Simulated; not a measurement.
# Sc4Sb2, a composed functional: a self-consistent calculation at fixed positions

Program: an electronic-structure code (development build), plane waves with its own PAW datasets. The cell is strained, with displaced atoms. It was generated, and needn't be a real material.

## Input

Lengths are in Å, energies in eV and positions fractional. Keys for the starting density, mixing and convergence are left out.

```yaml
crystal:
  lattice:
    - [4.312315, 0.039963, 0.019856]
    - [0.039963, 4.22759, -0.020454]
    - [0.036845, -0.037954, 7.939271]
  atoms:
    - { symbol: Sc, position: [0.728753, 0.306839, 0.012095] }
    - { symbol: Sc, position: [0.223634, 0.712958, 0.01598] }
    - { symbol: Sc, position: [0.282675, 0.236928, 0.315354] }
    - { symbol: Sc, position: [0.767417, 0.699311, 0.66302] }
    - { symbol: Sb, position: [0.248467, 0.228272, 0.733874] }
    - { symbol: Sb, position: [0.750786, 0.746974, 0.277078] }
kpoints:
  mp_grid: { grid: [4, 4, 3], shift: [0.5, 0.5, 0.0] }
magnetization:
  spin_polarized: false
scf:
  occupations: { method: fermi_dirac }
  lower_state_search: "off"
hamiltonian:
  pseudopotentials: { kind: paw }
  xc:
    exchange: { pbe: { weight: 1.0, kappa: 0.95, mu: 0.2504 } }
    correlation: pbe
basis:
  ecutwfc: 420
```

## Result

- Free energy: -21615.5513 eV per cell, -3602.5919 eV per atom (its zero depends on the PAW datasets)
- Energy extrapolated to zero smearing: -21615.4544 eV per cell
- Valence electrons: 74
- k-points at the start of the run: 24
- Spin: not polarised

Electrons near each atom are the smooth valence density's integral over a sphere (radii in Å: Sc 1.40, Sb 1.40). The spheres may overlap, only waves up to 11 Å⁻¹ are summed, and the values aren't ionic charges.

| Atom | Electrons |
|---|---|
| Sc 1 | 9.69 |
| Sc 2 | 9.67 |
| Sc 3 | 9.48 |
| Sc 4 | 9.40 |
| Sb 5 | 13.25 |
| Sb 6 | 13.34 |

Long-wave Fourier components of the smooth valence density, as the integral over the cell of the density times exp(-iG·r), in electrons:

| h k l | d, Å | Re | Im |
|---|---|---|---|
| 0 0 1 | 7.939 | 7.09 | -2.26 |
| 1 0 0 | 4.312 | -0.36 | 0.14 |
| 0 1 0 | 4.227 | -5.27 | -0.01 |
| 0 0 2 | 3.969 | -14.4 | -2.53 |
| 1 0 1 | 3.804 | 8.02 | 0.52 |
| 1 0 -1 | 3.774 | -7.18 | -3.73 |
| 0 1 -1 | 3.746 | -11.5 | -0.61 |
| 0 1 1 | 3.716 | 4.43 | -1.73 |
| 1 1 0 | 3.047 | -18.5 | -0.91 |
| 1 -1 0 | 2.990 | 17.7 | -8.29 |
| 1 0 2 | 2.934 | 5.31 | 0.09 |
| 0 1 -2 | 2.908 | -9.07 | -0.51 |
| 1 0 -2 | 2.907 | -4.04 | 3.30 |
| 0 1 2 | 2.880 | 1.14 | 4.30 |

This state isn't known to be the ground state.
